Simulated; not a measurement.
# Pd4Sb4Te4, a composed functional: a self-consistent calculation at fixed positions

Program: an electronic-structure code (development build), plane waves with its own PAW datasets. The cell is strained, with displaced atoms. It was generated, and needn't be a real material.

## Input

Lengths are in Å, energies in eV and positions fractional. Keys for the starting density, mixing and convergence are left out.

```yaml
crystal:
  lattice:
    - [6.305795, -0.009007, 0.107795]
    - [-0.009007, 6.479792, -0.114611]
    - [0.107795, -0.114611, 6.445132]
  atoms:
    - { symbol: Pd, position: [0.992005, 0.010308, 0.012364] }
    - { symbol: Pd, position: [0.490265, 0.990749, 0.490532] }
    - { symbol: Pd, position: [0.491373, 0.504294, 0.03894] }
    - { symbol: Pd, position: [0.033292, 0.500584, 0.515582] }
    - { symbol: Sb, position: [0.616856, 0.617933, 0.655083] }
    - { symbol: Sb, position: [0.89541, 0.363458, 0.137251] }
    - { symbol: Sb, position: [0.113973, 0.886056, 0.376033] }
    - { symbol: Sb, position: [0.352027, 0.146115, 0.881845] }
    - { symbol: Te, position: [0.352872, 0.351772, 0.385299] }
    - { symbol: Te, position: [0.157873, 0.63003, 0.881552] }
    - { symbol: Te, position: [0.875895, 0.131867, 0.600327] }
    - { symbol: Te, position: [0.641209, 0.880641, 0.136013] }
kpoints:
  mp_grid: { grid: [3, 3, 3], shift: [0.0, 0.0, 0.0] }
magnetization:
  spin_polarized: false
scf:
  occupations: { method: tetrahedron }
  lower_state_search: "off"
hamiltonian:
  pseudopotentials: { kind: paw }
  xc: { exchange: { rpbe: 0.23, rpw86: 0.77 }, correlation: pbesol }
basis:
  ecutwfc: 420
```

## Result

- Free energy: -82337.2641 eV per cell, -6861.4387 eV per atom (its zero depends on the PAW datasets)
- Valence electrons: 196
- k-points at the start of the run: 14
- Spin: not polarised

Electrons near each atom are the smooth valence density's integral over a sphere (radii in Å: Pd 1.40, Sb 1.40, Te 1.40). The spheres may overlap, only waves up to 11 Å⁻¹ are summed, and the values aren't ionic charges.

| Atom | Electrons |
|---|---|
| Pd 1 | 17.70 |
| Pd 2 | 17.58 |
| Pd 3 | 17.60 |
| Pd 4 | 17.68 |
| Sb 5 | 13.09 |
| Sb 6 | 13.20 |
| Sb 7 | 13.30 |
| Sb 8 | 13.15 |
| Te 9 | 14.38 |
| Te 10 | 14.27 |
| Te 11 | 14.30 |
| Te 12 | 14.30 |

Long-wave Fourier components of the smooth valence density, as its integral over the cell times exp(-iG·r), in electrons:

| h k l | d, Å | Re | Im |
|---|---|---|---|
| 0 1 0 | 6.477 | 1.31 | -4.25 |
| 0 0 1 | 6.439 | -1.27 | -6.09 |
| 1 0 0 | 6.303 | 2.65 | -8.87 |
| 0 1 -1 | 4.649 | 0.11 | 8.56 |
| 1 0 1 | 4.582 | 1.14 | 2.21 |
| 1 -1 0 | 4.521 | 5.63 | 12.3 |
| 1 1 0 | 4.513 | 0.43 | 3.24 |
| 0 1 1 | 4.488 | -4.66 | -2.14 |
| 1 0 -1 | 4.430 | -3.97 | 1.42 |
| 1 -1 1 | 3.788 | 27.9 | -2.11 |
| 1 1 -1 | 3.696 | 23.4 | -1.48 |
| 1 1 1 | 3.695 | 26.6 | 0.01 |
| 1 -1 -1 | 3.618 | 24.2 | 3.92 |
| 0 2 0 | 3.238 | 43.9 | -1.17 |

This state isn't known to be the ground state.
